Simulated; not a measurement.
# BaWP2O8, a composed functional: a self-consistent calculation at fixed positions

Program: an electronic-structure code (development build), plane waves with its own PAW datasets. The cell is a known structure type with other elements put in, then strained and with its atoms displaced. It was generated, and needn't be a real material.

## Input

Lengths are in Å, energies in eV and positions fractional. Keys for the starting density, mixing and convergence are left out.

```yaml
crystal:
  lattice:
    - [4.126115, 2.764916, -0.134745]
    - [4.131062, -2.772615, -0.081414]
    - [0.859747, 0.078126, -7.500053]
  atoms:
    - { symbol: Ba, position: [0.987109, 0.0136, 0.003336] }
    - { symbol: W, position: [0.985417, 0.002165, 0.506258] }
    - { symbol: P, position: [0.609832, 0.629648, 0.712095] }
    - { symbol: P, position: [0.377093, 0.369574, 0.289021] }
    - { symbol: O, position: [0.287413, 0.77347, 0.669023] }
    - { symbol: O, position: [0.239232, 0.739293, 0.307771] }
    - { symbol: O, position: [0.697061, 0.24622, 0.330197] }
    - { symbol: O, position: [0.758405, 0.305124, 0.695084] }
    - { symbol: O, position: [0.76438, 0.790418, 0.560505] }
    - { symbol: O, position: [0.239632, 0.239763, 0.434985] }
    - { symbol: O, position: [0.692777, 0.68095, 0.911362] }
    - { symbol: O, position: [0.293993, 0.308969, 0.117115] }
kpoints:
  mp_grid: { grid: [4, 4, 3], shift: [0.0, 0.5, 0.5] }
magnetization:
  spin_polarized: false
scf:
  occupations: { method: methfessel_paxton, width: 0.0529 }
  lower_state_search: "off"
hamiltonian:
  pseudopotentials: { kind: paw }
  xc: { exchange: r2scan, correlation: pbesol }
basis:
  ecutwfc: 500
```

## Result

- Free energy: -22474.4421 eV per cell, -1872.8702 eV per atom (its zero depends on the PAW datasets)
- Energy extrapolated to zero smearing: -22474.4424 eV per cell
- Valence electrons: 82
- k-points at the start of the run: 24
- Spin: not polarised

Electrons near each atom are the smooth valence density's integral over a sphere (radii in Å: Ba 1.40, W 1.40, P 1.39, O 0.95). The spheres may overlap, only waves up to 11 Å⁻¹ are summed, and the values aren't ionic charges.

| Atom | Electrons |
|---|---|
| Ba 1 | 7.32 |
| W 2 | 13.13 |
| P 3 | 8.83 |
| P 4 | 9.74 |
| O 5 | 6.00 |
| O 6 | 5.83 |
| O 7 | 6.01 |
| O 8 | 6.01 |
| O 9 | 6.05 |
| O 10 | 6.11 |
| O 11 | 5.74 |
| O 12 | 5.94 |

Long-wave Fourier components of the smooth valence density, as its integral over the cell times exp(-iG·r), in electrons:

| h k l | d, Å | Re | Im |
|---|---|---|---|
| 0 0 1 | 7.474 | -17.1 | -0.74 |
| 0 1 0 | 4.594 | 8.29 | -0.74 |
| 1 0 0 | 4.576 | 6.81 | 0.86 |
| 1 1 0 | 4.089 | 16.6 | -0.20 |
| 1 0 1 | 4.079 | -19.7 | 0.78 |
| 0 1 1 | 4.027 | -20.5 | 0.00 |
| 1 1 1 | 3.820 | 4.02 | -0.91 |
| 0 1 -1 | 3.810 | 4.64 | 0.15 |
| 1 0 -1 | 3.747 | 8.32 | -0.32 |
| 0 0 2 | 3.737 | 6.41 | -0.94 |
| 1 1 -1 | 3.393 | -20.6 | -3.07 |
| 1 0 2 | 3.039 | 10.8 | 1.25 |
| 0 1 2 | 2.991 | 14.4 | -0.02 |
| 1 1 2 | 2.974 | -6.94 | 1.03 |

This state isn't known to be the ground state.
